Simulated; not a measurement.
# HoS2Pr, a composed functional +U: a self-consistent calculation at fixed positions

Program: an electronic-structure code (development build), plane waves with its own PAW datasets. The cell is a known structure type with other elements put in, at an estimated volume. It was generated, and needn't be a real material.

## Input

Lengths are in Å, energies in eV and positions fractional. Keys for the starting density, mixing and convergence are left out.

```yaml
crystal:
  lattice:
    - [2.017601, 3.494587, 0.0]
    - [-2.017601, 3.494587, 0.0]
    - [0.0, -2.329721, 6.747485]
  symmetry: { detect: false, time_reversal: true }
  atoms:
    - { symbol: Ho, position: [0.0, 0.0, 0.0] }
    - { symbol: S, position: [0.25749, 0.25749, 0.77247] }
    - { symbol: S, position: [0.74251, 0.74251, 0.22753] }
    - { symbol: Pr, position: [0.5, 0.5, 0.5] }
kpoints:
  mp_grid: { grid: [5, 5, 3], shift: [0.5, 0.5, 0.5] }
magnetization:
  spin_polarized: false
scf:
  occupations: { method: methfessel_paxton, width: 0.1406 }
hamiltonian:
  pseudopotentials: { kind: paw }
  xc:
    exchange: { pbe: { weight: 1.0, kappa: 0.681, mu: 0.1095 } }
    correlation: lyp
  hubbard:
    projectors: all-electron-ortho-atomic
    sites: [{ species: Ho, l: f, u_eff: 3.67 }]
basis:
  ecutwfc: 420
```

## Result

- Free energy: -19736.2059 eV per cell, -4934.0515 eV per atom (its zero depends on the PAW datasets)
- Energy extrapolated to zero smearing: -19736.2036 eV per cell
- Valence electrons: 46
- k-points at the start of the run: 38
- Spin: not polarised

Electrons near each atom are the smooth valence density's integral over a sphere (radii in Å: Ho 1.40, S 1.32, Pr 1.40). The spheres may overlap, only waves up to 11 Å⁻¹ are summed, and the values aren't ionic charges.

| Atom | Electrons |
|---|---|
| Ho 1 | 18.99 |
| S 2 | 5.41 |
| S 3 | 5.41 |
| Pr 4 | 10.40 |

Eigenvalues of the Hubbard occupation matrices (for one spin):

- Ho 1 4f: 0.01 0.35 0.99 0.99 1.00 1.00 1.00

Long-wave Fourier components of the smooth valence density, as its integral over the cell times exp(-iG·r), in electrons:

| h k l | d, Å | Re | Im |
|---|---|---|---|
| 0 0 1 | 6.747 | 9.60 | 0.00 |
| 1 0 0 | 3.444 | 7.84 | 0.00 |
| 0 1 0 | 3.444 | 7.84 | 0.00 |
| 1 1 -1 | 3.444 | 7.83 | 0.00 |
| 0 0 2 | 3.374 | 15.0 | 0.00 |
| 1 1 0 | 3.303 | 14.6 | 0.00 |
| 1 0 -1 | 3.303 | 14.6 | 0.00 |
| 0 1 -1 | 3.303 | 14.6 | 0.00 |
| 0 1 1 | 2.876 | 23.3 | 0.00 |
| 1 0 1 | 2.876 | 23.3 | 0.00 |
| 1 1 -2 | 2.876 | 23.3 | 0.00 |
| 1 1 1 | 2.645 | 6.81 | 0.00 |
| 1 0 -2 | 2.645 | 6.81 | 0.00 |
| 0 1 -2 | 2.645 | 6.81 | 0.00 |

This state isn't known to be the ground state.
